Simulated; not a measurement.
# H12B4, a composed functional: a self-consistent calculation at fixed positions

Program: an electronic-structure code (development build), plane waves with its own PAW datasets. The cell is strained, with displaced atoms. It was generated, and needn't be a real material.

## Input

Lengths are in Å, energies in eV and positions fractional. Keys for the starting density, mixing and convergence are left out.

```yaml
crystal:
  lattice:
    - [4.536248, -0.001684, 0.059595]
    - [-0.002486, 6.714646, -0.120621]
    - [-1.501931, -0.102287, 5.315566]
  atoms:
    - { symbol: H, position: [0.208671, 0.507822, 0.79565] }
    - { symbol: H, position: [0.307025, 0.997381, 0.68643] }
    - { symbol: H, position: [0.803896, 0.509102, 0.188288] }
    - { symbol: H, position: [0.702214, 0.99137, 0.308271] }
    - { symbol: H, position: [0.11568, 0.379491, 0.470426] }
    - { symbol: H, position: [0.38663, 0.874744, 0.024576] }
    - { symbol: H, position: [0.870434, 0.622961, 0.526431] }
    - { symbol: H, position: [0.620398, 0.129831, 0.98727] }
    - { symbol: H, position: [0.79412, 0.339256, 0.660736] }
    - { symbol: H, position: [0.698596, 0.862951, 0.823279] }
    - { symbol: H, position: [0.210945, 0.64361, 0.327605] }
    - { symbol: H, position: [0.310477, 0.14107, 0.173522] }
    - { symbol: B, position: [0.004603, 0.467803, 0.632284] }
    - { symbol: B, position: [0.476969, 0.954924, 0.844277] }
    - { symbol: B, position: [0.998842, 0.539465, 0.370598] }
    - { symbol: B, position: [0.509021, 0.043917, 0.147066] }
kpoints:
  mp_grid: { grid: [4, 3, 4], shift: [0.0, 0.0, 0.0] }
magnetization:
  spin_polarized: false
scf:
  occupations: { method: gaussian, width: 0.0187 }
  lower_state_search: "off"
hamiltonian:
  pseudopotentials: { kind: paw }
  xc: { exchange: r2scan, correlation: pbe }
basis:
  ecutwfc: 500
```

## Result

- Free energy: -818.6038 eV per cell, -51.1627 eV per atom (its zero depends on the PAW datasets)
- Energy extrapolated to zero smearing: -818.6038 eV per cell
- Valence electrons: 24
- k-points at the start of the run: 26
- Spin: not polarised

Electrons near each atom are the smooth valence density's integral over a sphere (radii in Å: H 0.66, B 1.15). The spheres may overlap, only waves up to 11 Å⁻¹ are summed, and the values aren't ionic charges.

| Atom | Electrons |
|---|---|
| H 1 | 0.85 |
| H 2 | 0.92 |
| H 3 | 0.82 |
| H 4 | 0.84 |
| H 5 | 0.82 |
| H 6 | 0.79 |
| H 7 | 0.81 |
| H 8 | 0.76 |
| H 9 | 0.70 |
| H 10 | 0.79 |
| H 11 | 0.75 |
| H 12 | 0.84 |
| B 13 | 3.77 |
| B 14 | 3.62 |
| B 15 | 3.80 |
| B 16 | 3.70 |

Long-wave Fourier components of the smooth valence density, as its integral over the cell times exp(-iG·r), in electrons:

| h k l | d, Å | Re | Im |
|---|---|---|---|
| 0 1 0 | 6.711 | 0.01 | 0.20 |
| 0 0 1 | 5.332 | -0.58 | -0.02 |
| 1 0 0 | 4.381 | -0.21 | -0.14 |
| 0 1 -1 | 4.253 | 7.09 | -0.11 |
| 0 1 1 | 4.101 | 6.49 | -0.03 |
| 1 0 -1 | 3.921 | -7.22 | -0.01 |
| 1 -1 0 | 3.687 | -10.2 | -0.05 |
| 1 1 0 | 3.651 | -9.79 | 0.06 |
| 1 1 -1 | 3.412 | -1.52 | -0.21 |
| 1 -1 -1 | 3.359 | 1.96 | -0.07 |
| 0 2 0 | 3.356 | 8.25 | -0.23 |
| 1 0 1 | 3.022 | -5.08 | -0.01 |
| 0 2 -1 | 2.889 | 3.65 | -0.06 |
| 0 2 1 | 2.793 | -4.29 | -0.05 |

This state isn't known to be the ground state.
